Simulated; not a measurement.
# LuFe2O4, r2SCAN: a self-consistent calculation at fixed positions

Program: an electronic-structure code (development build), plane waves with its own PAW datasets. The cell is strained, with displaced atoms. It was generated, and needn't be a real material.

## Input

Lengths are in Å, energies in eV and positions fractional. Keys for the starting density, mixing and convergence are left out.

```yaml
crystal:
  lattice:
    - [3.446681, -0.003034, 0.010289]
    - [-1.725968, 3.068609, -0.030843]
    - [0.026951, -2.117401, 8.576245]
  atoms:
    - { symbol: Lu, position: [0.987859, 0.004035, 0.999693] }
    - { symbol: Fe, position: [0.209709, 0.409982, 0.638952] }
    - { symbol: Fe, position: [0.773669, 0.572535, 0.357659] }
    - { symbol: O, position: [0.097023, 0.223831, 0.386252] }
    - { symbol: O, position: [0.842875, 0.761197, 0.615203] }
    - { symbol: O, position: [0.259047, 0.548033, 0.860814] }
    - { symbol: O, position: [0.715222, 0.39031, 0.116407] }
kpoints:
  mp_grid: { grid: [6, 6, 2], shift: [0.5, 0.0, 0.0] }
magnetization:
  spin_polarized: false
scf:
  occupations: { method: cold, width: 0.2734 }
  lower_state_search: "off"
hamiltonian:
  pseudopotentials: { kind: paw }
  xc: r2scan
basis:
  ecutwfc: 500
```

## Result

- Free energy: -25990.8153 eV per cell, -3712.9736 eV per atom (its zero depends on the PAW datasets)
- Energy extrapolated to zero smearing: -25990.8411 eV per cell
- Valence electrons: 81
- k-points at the start of the run: 36
- Spin: not polarised

Electrons near each atom are the smooth valence density's integral over a sphere (radii in Å: Lu 1.40, Fe 1.40, O 0.95). The spheres may overlap, only waves up to 11 Å⁻¹ are summed, and the values aren't ionic charges.

| Atom | Electrons |
|---|---|
| Lu 1 | 22.97 |
| Fe 2 | 15.89 |
| Fe 3 | 15.61 |
| O 4 | 5.63 |
| O 5 | 5.63 |
| O 6 | 5.73 |
| O 7 | 5.75 |

Long-wave Fourier components of the smooth valence density, as the integral over the cell of the density times exp(-iG·r), in electrons:

| h k l | d, Å | Re | Im |
|---|---|---|---|
| 0 0 1 | 8.558 | 3.62 | 0.47 |
| 0 0 2 | 4.279 | 16.1 | -0.06 |
| 0 1 -1 | 3.051 | 24.0 | -0.36 |
| 1 -1 0 | 2.982 | 27.8 | 3.04 |
| 1 0 0 | 2.981 | 26.5 | 2.63 |
| 0 1 0 | 2.971 | -9.38 | -3.01 |
| 1 -1 1 | 2.936 | -13.9 | 1.68 |
| 1 0 -1 | 2.926 | -10.6 | 0.28 |
| 0 0 3 | 2.853 | 34.4 | -0.74 |
| 0 1 -2 | 2.785 | 26.7 | -0.24 |
| 1 0 1 | 2.716 | 26.6 | 1.38 |
| 1 -1 -1 | 2.709 | 23.0 | -0.44 |
| 0 1 1 | 2.614 | 21.6 | -1.41 |
| 1 -1 2 | 2.610 | 22.3 | 1.25 |

This state isn't known to be the ground state. Spin polarisation was switched off, and a magnetic state may lie much lower.
